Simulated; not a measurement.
# Co3LaB2, a composed functional: a self-consistent calculation at fixed positions

Program: an electronic-structure code (development build), plane waves with its own PAW datasets. The cell is a known structure type with other elements put in, then strained and with its atoms displaced. It was generated, and needn't be a real material.

## Input

Lengths are in Å, energies in eV and positions fractional. Keys for the starting density, mixing and convergence are left out.

```yaml
crystal:
  lattice:
    - [5.245289, 0.011134, 0.025439]
    - [-2.613002, 4.637819, -0.00392]
    - [0.014573, 0.005821, 3.180555]
  atoms:
    - { symbol: Co, position: [0.488924, 0.988418, 0.529963] }
    - { symbol: Co, position: [0.50986, 0.522944, 0.460422] }
    - { symbol: Co, position: [0.014561, 0.484803, 0.510156] }
    - { symbol: La, position: [0.025547, 0.004, 0.001419] }
    - { symbol: B, position: [0.324597, 0.684589, 0.999855] }
    - { symbol: B, position: [0.673887, 0.344924, 0.029773] }
kpoints:
  mp_grid: { grid: [2, 2, 3], shift: [0, 0, 0] }
magnetization:
  spin_polarized: false
scf:
  occupations: { method: fermi_dirac }
hamiltonian:
  pseudopotentials: { kind: paw }
  xc:
    exchange: pbe
    correlation: pbe
    exx: { coeff: 0.16, omega: 0.122 }
basis:
  ecutwfc: 420
```

## Result

The hybrid ran on the mesh above. Its free energy and density were then corrected to a 4×4×6 mesh, by adding the change that a PBE run showed between the two meshes.

- Free energy: -21939.2612 eV per cell, -3656.5435 eV per atom (its zero depends on the PAW datasets)
- Valence electrons: 68
- k-points at the start of the run: 8
- Spin: not polarised

Electrons near each atom are the smooth valence density's integral over a sphere (radii in Å: Co 1.39, La 1.40, B 1.15). The spheres may overlap, only waves up to 11 Å⁻¹ are summed, and the values aren't ionic charges.

| Atom | Electrons |
|---|---|
| Co 1 | 17.00 |
| Co 2 | 16.94 |
| Co 3 | 17.01 |
| La 4 | 8.38 |
| B 5 | 2.82 |
| B 6 | 2.67 |

Long-wave Fourier components of the smooth valence density, as its integral over the cell times exp(-iG·r), in electrons:

| h k l | d, Å | Re | Im |
|---|---|---|---|
| 0 1 0 | 4.643 | -9.85 | 1.84 |
| 1 0 0 | 4.575 | -10.0 | -2.60 |
| 1 -1 0 | 4.559 | -10.2 | 2.86 |
| 0 0 1 | 3.180 | -31.0 | -0.28 |
| 1 1 0 | 2.671 | -6.82 | -4.94 |
| 1 -2 0 | 2.661 | -6.85 | -4.94 |
| 0 1 1 | 2.628 | 13.6 | 3.12 |
| 1 0 1 | 2.624 | 13.8 | 2.18 |
| 2 -1 0 | 2.623 | -6.43 | 3.12 |
| 0 1 -1 | 2.619 | 13.3 | -5.75 |
| 1 -1 1 | 2.616 | 13.4 | -9.42 |
| 1 -1 -1 | 2.601 | 13.6 | 2.14 |
| 1 0 -1 | 2.599 | 12.6 | -0.85 |
| 0 2 0 | 2.322 | 33.0 | 0.60 |

This state isn't known to be the ground state.
